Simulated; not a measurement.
# TaPd3, PBE: a self-consistent calculation at fixed positions

Program: an electronic-structure code (development build), plane waves with its own PAW datasets. The cell is a known structure type with other elements put in, at an estimated volume. It was generated, and needn't be a real material.

## Input

Lengths are in Å, energies in eV and positions fractional. Keys for the starting density, mixing and convergence are left out.

```yaml
crystal:
  lattice:
    - [0.0, 3.835999, 0.0]
    - [3.835999, 0.0, 0.0]
    - [1.917999, 1.917999, -4.264318]
  atoms:
    - { symbol: Ta, position: [0.5, 0.5, 0.0] }
    - { symbol: Pd, position: [0.0, 0.0, 0.0] }
    - { symbol: Pd, position: [0.75, 0.25, 0.5] }
    - { symbol: Pd, position: [0.25, 0.75, 0.5] }
kpoints:
  mp_grid: { grid: [5, 5, 4], shift: [0.5, 0.5, 0.0] }
magnetization:
  spin_polarized: false
scf:
  occupations: { method: fermi_dirac }
  lower_state_search: "off"
hamiltonian:
  pseudopotentials: { kind: paw }
  xc: pbe
basis:
  ecutwfc: 420
```

## Result

- Free energy: -30852.6093 eV per cell, -7713.1523 eV per atom (its zero depends on the PAW datasets)
- Energy extrapolated to zero smearing: -30852.5740 eV per cell
- Valence electrons: 67
- k-points at the start of the run: 33
- Spin: not polarised

Electrons near each atom are the smooth valence density's integral over a sphere (radii in Å: Ta 1.40, Pd 1.40). The spheres may overlap, only waves up to 11 Å⁻¹ are summed, and the values aren't ionic charges.

| Atom | Electrons |
|---|---|
| Ta 1 | 11.03 |
| Pd 2 | 17.50 |
| Pd 3 | 17.45 |
| Pd 4 | 17.45 |

Long-wave Fourier components of the smooth valence density, as its integral over the cell times exp(-iG·r), in electrons:

| h k l | d, Å | Re | Im |
|---|---|---|---|
| 0 0 1 | 4.264 | -5.48 | 0.00 |
| 0 1 0 | 3.498 | 5.35 | 0.00 |
| 0 1 1 | 3.498 | 5.35 | 0.00 |
| 1 0 0 | 3.498 | 5.35 | 0.00 |
| 1 0 1 | 3.498 | 5.35 | 0.00 |
| 1 -1 0 | 2.712 | -4.98 | 0.00 |
| 1 1 1 | 2.712 | -4.97 | 0.00 |
| 1 1 0 | 2.289 | 30.9 | 0.00 |
| 1 1 2 | 2.289 | 30.9 | 0.00 |
| 1 -1 1 | 2.289 | 30.9 | 0.00 |
| 1 -1 -1 | 2.289 | 30.9 | 0.00 |
| 0 1 2 | 2.284 | 4.48 | 0.00 |
| 0 1 -1 | 2.284 | 4.48 | 0.00 |
| 1 0 2 | 2.284 | 4.48 | 0.00 |

This state isn't known to be the ground state.
